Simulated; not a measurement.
# Bi3F6, a composed functional: a self-consistent calculation at fixed positions

Program: an electronic-structure code (development build), plane waves with its own PAW datasets. The cell is a known structure type with other elements put in, at an estimated volume, with no exact symmetry. It was generated, and needn't be a real material.

## Input

Lengths are in Å, energies in eV and positions fractional. Keys for the starting density, mixing and convergence are left out.

```yaml
crystal:
  lattice:
    - [5.8959613, 0.04828268, 0.10303741]
    - [-2.90616707, 4.954773, 0.06417743]
    - [0.1139611, 0.14775819, 6.31948592]
  atoms:
    - { symbol: Bi, position: [0.451375, 0.010092, 0.347701] }
    - { symbol: Bi, position: [0.002396, 0.470858, 0.6769] }
    - { symbol: Bi, position: [0.540204, 0.541982, 0.005553] }
    - { symbol: F, position: [0.417262, 0.279915, 0.210866] }
    - { symbol: F, position: [0.736958, 0.12431, 0.559301] }
    - { symbol: F, position: [0.832579, 0.580471, 0.859842] }
    - { symbol: F, position: [0.222848, 0.403521, 0.794915] }
    - { symbol: F, position: [0.168441, 0.734763, 0.454029] }
    - { symbol: F, position: [0.605168, 0.876179, 0.129158] }
kpoints:
  mp_grid: { grid: [4, 4, 3], shift: [0.0, 0.5, 0.5] }
magnetization:
  spin_polarized: false
scf:
  occupations: { method: gaussian, width: 0.0178 }
  lower_state_search: "off"
hamiltonian:
  pseudopotentials: { kind: paw }
  xc:
    exchange: { pbe: { weight: 1.0, kappa: 0.702, mu: 0.2097 } }
    correlation: pbesol
basis:
  ecutwfc: 420
```

## Result

- Free energy: -42003.9337 eV per cell, -4667.1037 eV per atom (its zero depends on the PAW datasets)
- Energy extrapolated to zero smearing: -42003.9329 eV per cell
- Valence electrons: 87
- k-points at the start of the run: 24
- Spin: not polarised

Electrons near each atom are the smooth valence density's integral over a sphere (radii in Å: Bi 1.40, F 0.96). The spheres may overlap, only waves up to 11 Å⁻¹ are summed, and the values aren't ionic charges.

| Atom | Electrons |
|---|---|
| Bi 1 | 14.07 |
| Bi 2 | 14.34 |
| Bi 3 | 13.88 |
| F 4 | 7.05 |
| F 5 | 6.83 |
| F 6 | 7.04 |
| F 7 | 7.01 |
| F 8 | 7.10 |
| F 9 | 6.87 |

Long-wave Fourier components of the smooth valence density, as its integral over the cell times exp(-iG·r), in electrons:

| h k l | d, Å | Re | Im |
|---|---|---|---|
| 0 0 1 | 6.311 | -0.51 | 1.32 |
| 1 0 0 | 5.104 | -14.4 | 0.13 |
| 1 -1 0 | 5.036 | -15.2 | 0.68 |
| 0 1 0 | 4.974 | -14.2 | -0.32 |
| 1 0 1 | 4.078 | -17.9 | 35.2 |
| 0 1 1 | 3.998 | -13.6 | -21.2 |
| 1 -1 1 | 3.949 | 22.6 | -1.68 |
| 1 -1 -1 | 3.924 | 37.5 | 3.13 |
| 1 0 -1 | 3.868 | -8.85 | -20.3 |
| 0 1 -1 | 3.822 | -19.0 | 29.5 |
| 0 0 2 | 3.156 | -1.72 | 0.04 |
| 2 -1 0 | 2.946 | -14.5 | 0.12 |
| 1 1 0 | 2.909 | -15.9 | 5.82 |
| 1 -2 0 | 2.871 | -14.7 | 7.06 |

This state isn't known to be the ground state.
